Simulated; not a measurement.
# CeHg2, PBE: a self-consistent calculation at fixed positions

Program: an electronic-structure code (development build), plane waves with its own PAW datasets. The cell is strained, with displaced atoms. It was generated, and needn't be a real material.

## Input

Lengths are in Å, energies in eV and positions fractional. Keys for the starting density, mixing and convergence are left out.

```yaml
crystal:
  lattice:
    - [4.957958, 0.048902, 0.054519]
    - [-2.436628, 4.367319, -0.077188]
    - [0.039053, -0.041297, 3.526843]
  atoms:
    - { symbol: Ce, position: [0.993329, 0.982454, 0.006542], spin: 1, spin_axis: [1.0, 0.0, 0.0] }
    - { symbol: Hg, position: [0.349226, 0.698913, 0.485721] }
    - { symbol: Hg, position: [0.651159, 0.320132, 0.497854] }
kpoints:
  mp_grid: { grid: [4, 4, 5], shift: [0.5, 0.0, 0.5] }
magnetization:
  noncollinear: true
  spin_orbit: false
  spin_spiral: { q: [0.0, 0.0, 0.0] }
scf:
  occupations: { method: fermi_dirac }
hamiltonian:
  pseudopotentials: { kind: paw }
  xc: pbe
basis:
  ecutwfc: 420
```

## Result

- Free energy: -34203.5973 eV per cell, -11401.1991 eV per atom (its zero depends on the PAW datasets)
- Energy extrapolated to zero smearing: -34203.4907 eV per cell
- Valence electrons: 52
- k-points at the start of the run: 40
- Spin: spinor wavefunctions

Electrons near each atom are the smooth valence density's integral over a sphere (radii in Å: Ce 1.40, Hg 1.40). The spheres may overlap, only waves up to 11 Å⁻¹ are summed, and the values aren't ionic charges. The spin moments are the program's own, under a smooth weight round each atom that overlaps its neighbours', so an atom can show some of a neighbour's spin and they needn't add up to the total. Each is in the spiral's frame at its atom.

| Atom | Electrons | Spin moment (x, y, z), μB |
|---|---|---|
| Ce 1 | 9.32 | 0.94, 0.00, 0.00 |
| Hg 2 | 18.68 | 0.01, 0.00, 0.00 |
| Hg 3 | 18.67 | 0.01, 0.00, 0.00 |

Long-wave Fourier components of the smooth valence density, as its integral over the cell times exp(-iG·r), in electrons:

| h k l | d, Å | Re | Im |
|---|---|---|---|
| 0 1 0 | 4.390 | -4.45 | 1.53 |
| 1 0 0 | 4.353 | -11.1 | 0.33 |
| 1 -1 0 | 4.280 | -9.64 | -1.49 |
| 0 0 1 | 3.526 | -22.4 | -1.70 |
| 0 1 -1 | 2.781 | 11.7 | -0.28 |
| 1 -1 1 | 2.763 | 17.0 | 1.03 |
| 1 0 1 | 2.751 | 16.6 | 0.64 |
| 1 0 -1 | 2.729 | 17.8 | -0.43 |
| 0 1 1 | 2.718 | 13.0 | 0.17 |
| 1 -1 -1 | 2.681 | 15.0 | -0.01 |
| 1 1 0 | 2.542 | 23.9 | -0.75 |
| 1 -2 0 | 2.498 | 23.4 | 1.85 |
| 2 -1 0 | 2.478 | 23.7 | 1.10 |
| 0 2 0 | 2.195 | -10.5 | 2.04 |

This state isn't known to be the ground state. An open f shell has many self-consistent states, and a run often ends in a higher one.
